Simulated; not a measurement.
# Nd2Pd2K2O6, PBE: a self-consistent calculation at fixed positions

Program: an electronic-structure code (development build), plane waves with its own PAW datasets. The cell is strained, with displaced atoms. It was generated, and needn't be a real material.

## Input

Lengths are in Å, energies in eV and positions fractional. Keys for the starting density, mixing and convergence are left out.

```yaml
crystal:
  lattice:
    - [-0.010641, 3.926638, 0.029451]
    - [6.416849, -1.981132, -0.045352]
    - [1.881966, -0.058305, -7.124491]
  atoms:
    - { symbol: Nd, position: [0.700528, 0.31824, 0.917461] }
    - { symbol: Nd, position: [0.398281, 0.678576, 0.074076] }
    - { symbol: Pd, position: [0.008039, 0.010805, 0.226301] }
    - { symbol: Pd, position: [0.979728, 0.983634, 0.801639] }
    - { symbol: K, position: [0.299872, 0.727622, 0.565655] }
    - { symbol: K, position: [0.628046, 0.295861, 0.443062] }
    - { symbol: O, position: [0.820599, 0.684829, 0.855526] }
    - { symbol: O, position: [0.16444, 0.355268, 0.111061] }
    - { symbol: O, position: [0.52515, 0.000707, 0.779878] }
    - { symbol: O, position: [0.529771, 0.998123, 0.197946] }
    - { symbol: O, position: [0.158628, 0.296764, 0.728774] }
    - { symbol: O, position: [0.868474, 0.699039, 0.293431] }
kpoints:
  mp_grid: { grid: [5, 3, 3], shift: [0.5, 0.0, 0.5] }
magnetization:
  spin_polarized: false
scf:
  occupations: { method: fermi_dirac }
  lower_state_search: "off"
hamiltonian:
  pseudopotentials: { kind: paw }
  xc: pbe
basis:
  ecutwfc: 420
```

## Result

- Free energy: -35091.0490 eV per cell, -2924.2541 eV per atom (its zero depends on the PAW datasets)
- Energy extrapolated to zero smearing: -35090.4886 eV per cell
- Valence electrons: 118
- k-points at the start of the run: 23
- Spin: not polarised

Electrons near each atom are the smooth valence density's integral over a sphere (radii in Å: Nd 1.40, Pd 1.40, K 1.40, O 0.95). The spheres may overlap, only waves up to 11 Å⁻¹ are summed, and the values aren't ionic charges.

| Atom | Electrons |
|---|---|
| Nd 1 | 11.65 |
| Nd 2 | 11.79 |
| Pd 3 | 17.84 |
| Pd 4 | 18.25 |
| K 5 | 7.92 |
| K 6 | 7.90 |
| O 7 | 5.76 |
| O 8 | 5.73 |
| O 9 | 5.76 |
| O 10 | 5.73 |
| O 11 | 5.67 |
| O 12 | 5.65 |

Long-wave Fourier components of the smooth valence density, as its integral over the cell times exp(-iG·r), in electrons:

| h k l | d, Å | Re | Im |
|---|---|---|---|
| 0 0 1 | 7.115 | 22.6 | 1.49 |
| 0 1 0 | 6.191 | 21.3 | 1.46 |
| 0 1 1 | 5.420 | 6.56 | -0.26 |
| 0 1 -1 | 4.165 | -2.43 | -0.69 |
| 1 -1 0 | 3.744 | 11.7 | 2.65 |
| 1 0 0 | 3.741 | 12.4 | 3.99 |
| 0 0 2 | 3.557 | -23.3 | 4.04 |
| 0 1 2 | 3.503 | -26.9 | 1.71 |
| 1 -1 -1 | 3.448 | 5.60 | 8.81 |
| 1 0 1 | 3.403 | 0.48 | 4.17 |
| 1 0 -1 | 3.227 | 5.67 | 2.29 |
| 1 -1 1 | 3.193 | 7.70 | 5.08 |
| 0 2 1 | 3.154 | 0.58 | -2.60 |
| 0 2 0 | 3.095 | 2.68 | 2.94 |

This state isn't known to be the ground state.
